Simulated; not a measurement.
# Se6Ga2Tl2, a composed functional: a self-consistent calculation at fixed positions

Program: an electronic-structure code (development build), plane waves with its own PAW datasets. The cell is a known structure type with other elements put in, at an estimated volume. It was generated, and needn't be a real material.

## Input

Lengths are in Å, energies in eV and positions fractional. Keys for the starting density, mixing and convergence are left out.

```yaml
crystal:
  lattice:
    - [0.0, 7.241397, 0.0]
    - [4.16706, -3.620698, 4.738114]
    - [4.16706, 3.620698, -4.738114]
  atoms:
    - { symbol: Se, position: [0.5, 0.3051, 0.3051] }
    - { symbol: Se, position: [0.5, 0.6949, 0.6949] }
    - { symbol: Ga, position: [0.3372, 0.3372, 0.6628] }
    - { symbol: Ga, position: [0.6628, 0.6628, 0.3372] }
    - { symbol: Tl, position: [0.0, 0.7351, 0.7351] }
    - { symbol: Tl, position: [0.0, 0.2649, 0.2649] }
    - { symbol: Se, position: [0.4647, 0.222, 0.778] }
    - { symbol: Se, position: [0.9793, 0.222, 0.778] }
    - { symbol: Se, position: [0.5353, 0.778, 0.222] }
    - { symbol: Se, position: [0.0207, 0.778, 0.222] }
kpoints:
  mp_grid: { grid: [3, 3, 3], shift: [0.0, 0.5, 0.5] }
magnetization:
  spin_polarized: false
scf:
  occupations: { method: fermi_dirac, width: 0.0303 }
  lower_state_search: "off"
hamiltonian:
  pseudopotentials: { kind: paw }
  xc: { exchange: { slater: 0.32, rpbe: 0.68 }, correlation: pbesol }
basis:
  ecutwfc: 420
```

## Result

- Free energy: -62839.7306 eV per cell, -6283.9731 eV per atom (its zero depends on the PAW datasets)
- Energy extrapolated to zero smearing: -62839.7027 eV per cell
- Valence electrons: 148
- k-points at the start of the run: 8
- Spin: not polarised

Electrons near each atom are the smooth valence density's integral over a sphere (radii in Å: Se 1.40, Ga 1.40, Tl 1.40). The spheres may overlap, only waves up to 11 Å⁻¹ are summed, and the values aren't ionic charges.

| Atom | Electrons |
|---|---|
| Se 1 | 15.13 |
| Se 2 | 15.13 |
| Ga 3 | 13.31 |
| Ga 4 | 13.31 |
| Tl 5 | 11.10 |
| Tl 6 | 11.10 |
| Se 7 | 15.06 |
| Se 8 | 15.06 |
| Se 9 | 15.06 |
| Se 10 | 15.06 |

Long-wave Fourier components of the smooth valence density, as its integral over the cell times exp(-iG·r), in electrons:

| h k l | d, Å | Re | Im |
|---|---|---|---|
| 0 0 1 | 6.258 | -13.9 | 0.00 |
| 0 1 0 | 6.258 | -13.9 | 0.00 |
| 1 0 0 | 5.754 | -18.8 | 0.00 |
| 1 -1 1 | 5.754 | -18.8 | 0.00 |
| 1 0 1 | 5.466 | 32.8 | 0.00 |
| 1 -1 0 | 5.466 | 32.8 | 0.00 |
| 0 1 -1 | 4.738 | -14.3 | 0.00 |
| 0 1 1 | 4.167 | 34.9 | 0.00 |
| 2 -1 1 | 3.621 | 12.0 | 0.00 |
| 1 0 -1 | 3.580 | -4.47 | 0.00 |
| 1 1 0 | 3.580 | -4.47 | 0.00 |
| 1 -2 1 | 3.580 | -4.47 | 0.00 |
| 1 -1 2 | 3.580 | -4.47 | 0.00 |
| 1 0 2 | 3.375 | -6.89 | 0.00 |

This state isn't known to be the ground state.
